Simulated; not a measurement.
# W2O4, PBE +U with spin-orbit coupling: a self-consistent calculation at fixed positions

Program: an electronic-structure code (development build), plane waves with its own PAW datasets. The cell is a known structure type with other elements put in, at an estimated volume. It was generated, and needn't be a real material.

## Input

Lengths are in Å, energies in eV and positions fractional. Keys for the starting density, mixing and convergence are left out.

```yaml
crystal:
  lattice:
    - [4.65744534, 0.0, 0.0]
    - [0.0, 4.65744534, 0.0]
    - [0.0, 0.0, 3.0615795]
  atoms:
    - { symbol: W, position: [0.0, 0.0, 0.0] }
    - { symbol: W, position: [0.5, 0.5, 0.5] }
    - { symbol: O, position: [0.304, 0.304, 0.0] }
    - { symbol: O, position: [0.696, 0.696, 0.0] }
    - { symbol: O, position: [0.804, 0.196, 0.5] }
    - { symbol: O, position: [0.196, 0.804, 0.5] }
kpoints:
  mp_grid: { grid: [4, 4, 6], shift: [0.0, 0.0, 0.5] }
magnetization:
  noncollinear: true
  spin_orbit: true
scf:
  occupations: { method: gaussian, width: 0.0242 }
hamiltonian:
  pseudopotentials: { kind: paw_fr }
  xc: pbe
  hubbard:
    projectors: all-electron-ortho-atomic
    sites: [{ species: W, l: d, u_eff: 2.67 }]
basis:
  ecutwfc: 420
```

## Result

- Free energy: -23082.4720 eV per cell, -3847.0787 eV per atom (its zero depends on the PAW datasets)
- Energy extrapolated to zero smearing: -23082.4715 eV per cell
- Valence electrons: 52
- k-points at the start of the run: 18
- Spin: spinor wavefunctions, with every site's spin moment under 0.01 μB

Electrons near each atom are the smooth valence density's integral over a sphere (radii in Å: W 1.40, O 0.95). The spheres may overlap, only waves up to 11 Å⁻¹ are summed, and the values aren't ionic charges.

| Atom | Electrons |
|---|---|
| W 1 | 13.06 |
| W 2 | 13.06 |
| O 3 | 5.86 |
| O 4 | 5.86 |
| O 5 | 5.86 |
| O 6 | 5.86 |

Eigenvalues of the Hubbard occupation matrices (spin and orbital together):

- W 1 5d: 0.21 0.21 0.32 0.32 0.33 0.33 0.42 0.42 0.78 0.78
- W 2 5d: 0.21 0.21 0.32 0.32 0.33 0.33 0.42 0.42 0.78 0.78

Long-wave Fourier components of the smooth valence density, as its integral over the cell times exp(-iG·r), in electrons:

| h k l | d, Å | Re | Im |
|---|---|---|---|
| 1 1 0 | 3.293 | 17.9 | 0.00 |
| 1 -1 0 | 3.293 | 17.9 | 0.00 |
| 0 1 1 | 2.558 | 6.67 | 0.00 |
| 0 1 -1 | 2.558 | 6.67 | 0.00 |
| 1 0 1 | 2.558 | 6.67 | 0.00 |
| 1 0 -1 | 2.558 | 6.67 | 0.00 |
| 0 2 0 | 2.329 | -0.89 | 0.00 |
| 2 0 0 | 2.329 | -0.89 | 0.00 |
| 1 1 1 | 2.242 | -12.4 | 0.00 |
| 1 1 -1 | 2.242 | -12.4 | 0.00 |
| 1 -1 1 | 2.242 | 12.4 | 0.00 |
| 1 -1 -1 | 2.242 | 12.4 | 0.00 |
| 1 2 0 | 2.083 | 7.68 | 0.00 |
| 1 -2 0 | 2.083 | -7.68 | 0.00 |

A later search on this cell and these settings reached a lower state, so the state above isn't the ground state.
